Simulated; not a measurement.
# B3BiO6, PBE: a self-consistent calculation at fixed positions

Program: an electronic-structure code (development build), plane waves with its own PAW datasets. The cell is a slab in vacuum. It was generated, and needn't be a real material.

## Input

Lengths are in Å, energies in eV and positions fractional. Keys for the starting density, mixing and convergence are left out.

```yaml
crystal:
  lattice:
    - [7.223967, 0.0, 0.0]
    - [1.985407, -6.012624, 0.0]
    - [0.0, 0.0, 19.05340855]
  atoms:
    - { symbol: B, position: [0.948737, 0.500886, 0.49566342] }
    - { symbol: B, position: [0.699606, 0.293675, 0.53728939] }
    - { symbol: B, position: [0.184581, 0.690636, 0.53359839] }
    - { symbol: Bi, position: [0.448505, 0.988155, 0.5538856] }
    - { symbol: O, position: [0.796587, 0.446362, 0.53940189] }
    - { symbol: O, position: [0.098728, 0.534419, 0.53616815] }
    - { symbol: O, position: [0.731348, 0.128103, 0.49623814] }
    - { symbol: O, position: [0.154487, 0.872494, 0.49098116] }
    - { symbol: O, position: [0.853075, 0.67185, 0.44620993] }
    - { symbol: O, position: [0.034888, 0.315188, 0.4461144] }
kpoints:
  mp_grid: { grid: [3, 3, 1], shift: [0.0, 0.0, 0.0] }
magnetization:
  spin_polarized: false
scf:
  occupations: { method: gaussian, width: 0.0118 }
  lower_state_search: "off"
hamiltonian:
  pseudopotentials: { kind: paw }
  xc: pbe
efield:
  axis: 3
  dipole_correction: true
basis:
  ecutwfc: 420
```

## Result

- Free energy: -16260.8103 eV per cell, -1626.0810 eV per atom (its zero depends on the PAW datasets)
- Energy extrapolated to zero smearing: -16260.8097 eV per cell
- Valence electrons: 60
- k-points at the start of the run: 5
- Spin: not polarised

Electrons near each atom are the smooth valence density's integral over a sphere (radii in Å: B 1.15, Bi 1.40, O 0.95). The spheres may overlap, only waves up to 11 Å⁻¹ are summed, and the values aren't ionic charges.

| Atom | Electrons |
|---|---|
| B 1 | 5.22 |
| B 2 | 4.72 |
| B 3 | 4.41 |
| Bi 4 | 12.45 |
| O 5 | 5.91 |
| O 6 | 6.02 |
| O 7 | 5.73 |
| O 8 | 5.61 |
| O 9 | 5.49 |
| O 10 | 5.44 |

Long-wave Fourier components of the smooth valence density, as the integral over the cell of the density times exp(-iG·r), in electrons:

| h k l | d, Å | Re | Im |
|---|---|---|---|
| 0 0 1 | 19.053 | -57.2 | 4.19 |
| 0 0 2 | 9.527 | 49.4 | -7.57 |
| 1 0 0 | 6.860 | 8.48 | 3.33 |
| 1 0 1 | 6.454 | -6.80 | -8.94 |
| 1 0 -1 | 6.454 | -10.1 | 2.41 |
| 0 0 3 | 6.351 | -38.2 | 9.62 |
| 0 1 0 | 6.013 | 0.55 | -0.04 |
| 0 1 1 | 5.734 | -0.42 | 2.44 |
| 0 1 -1 | 5.734 | -0.48 | -2.35 |
| 1 0 2 | 5.567 | 5.35 | 13.2 |
| 1 0 -2 | 5.567 | 11.2 | -7.10 |
| 1 1 0 | 5.447 | -12.4 | -5.36 |
| 1 1 1 | 5.237 | 11.6 | 3.78 |
| 1 1 -1 | 5.237 | 10.7 | 5.81 |

This state isn't known to be the ground state.
